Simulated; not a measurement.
# Pb2Ti2O6, r2SCAN: a self-consistent calculation at fixed positions

Program: an electronic-structure code (development build), plane waves with its own PAW datasets. The cell matches entry 2107528 of the Crystallography Open Database, at 0.969 times its volume per atom.

## Input

Lengths are in Å, energies in eV and positions fractional. Keys for the starting density, mixing and convergence are left out.

```yaml
crystal:
  lattice:
    - [3.90939496, 0.0, 0.0]
    - [0.0, 3.90939496, 0.0]
    - [0.0, 0.0, 7.94902722]
  atoms:
    - { symbol: Pb, position: [0.0, 0.0, 0.0] }
    - { symbol: Pb, position: [0.0, 0.0, 0.5] }
    - { symbol: Ti, position: [0.5, 0.5, 0.2615] }
    - { symbol: Ti, position: [0.5, 0.5, 0.7615] }
    - { symbol: O, position: [0.5, 0.5, 0.0305] }
    - { symbol: O, position: [0.5, 0.5, 0.5305] }
    - { symbol: O, position: [0.5, 0.0, 0.2815] }
    - { symbol: O, position: [0.5, 0.0, 0.7815] }
    - { symbol: O, position: [0.0, 0.5, 0.2815] }
    - { symbol: O, position: [0.0, 0.5, 0.7815] }
kpoints:
  mp_grid: { grid: [5, 5, 3], shift: [0.0, 0.0, 0.0] }
magnetization:
  spin_polarized: true
scf:
  occupations: { method: fermi_dirac, width: 0.0127 }
hamiltonian:
  pseudopotentials: { kind: paw }
  xc: r2scan
basis:
  ecutwfc: 500
```

## Result

- Free energy: -32271.6237 eV per cell, -3227.1624 eV per atom (its zero depends on the PAW datasets)
- Energy extrapolated to zero smearing: -32271.6237 eV per cell
- Valence electrons: 88
- k-points at the start of the run: 12
- Spin: collinear, with every site's spin moment under 0.01 μB

Electrons near each atom are the smooth valence density's integral over a sphere (radii in Å: Pb 1.40, Ti 1.40, O 0.95). The spheres may overlap, only waves up to 11 Å⁻¹ are summed, and the values aren't ionic charges.

| Atom | Electrons |
|---|---|
| Pb 1 | 11.80 |
| Pb 2 | 11.80 |
| Ti 3 | 11.99 |
| Ti 4 | 11.99 |
| O 5 | 5.74 |
| O 6 | 5.74 |
| O 7 | 5.75 |
| O 8 | 5.75 |
| O 9 | 5.75 |
| O 10 | 5.75 |

Long-wave Fourier components of the smooth valence density, as its integral over the cell times exp(-iG·r), in electrons:

| h k l | d, Å | Re | Im |
|---|---|---|---|
| 0 0 2 | 3.974 | -7.69 | 6.47 |
| 0 1 0 | 3.909 | -8.68 | 0.00 |
| 1 0 0 | 3.909 | -8.68 | 0.00 |
| 0 1 2 | 2.787 | 19.1 | 1.28 |
| 0 1 -2 | 2.787 | 19.1 | -1.28 |
| 1 0 2 | 2.787 | 19.1 | 1.28 |
| 1 0 -2 | 2.787 | 19.1 | -1.28 |
| 1 1 0 | 2.764 | 18.4 | 0.00 |
| 1 -1 0 | 2.764 | 18.4 | 0.00 |
| 1 1 2 | 2.269 | 19.5 | -6.69 |
| 1 1 -2 | 2.269 | 19.5 | 6.69 |
| 1 -1 2 | 2.269 | 19.5 | -6.69 |
| 1 -1 -2 | 2.269 | 19.5 | 6.69 |
| 0 0 4 | 1.987 | 30.4 | -15.6 |

This state isn't known to be the ground state.
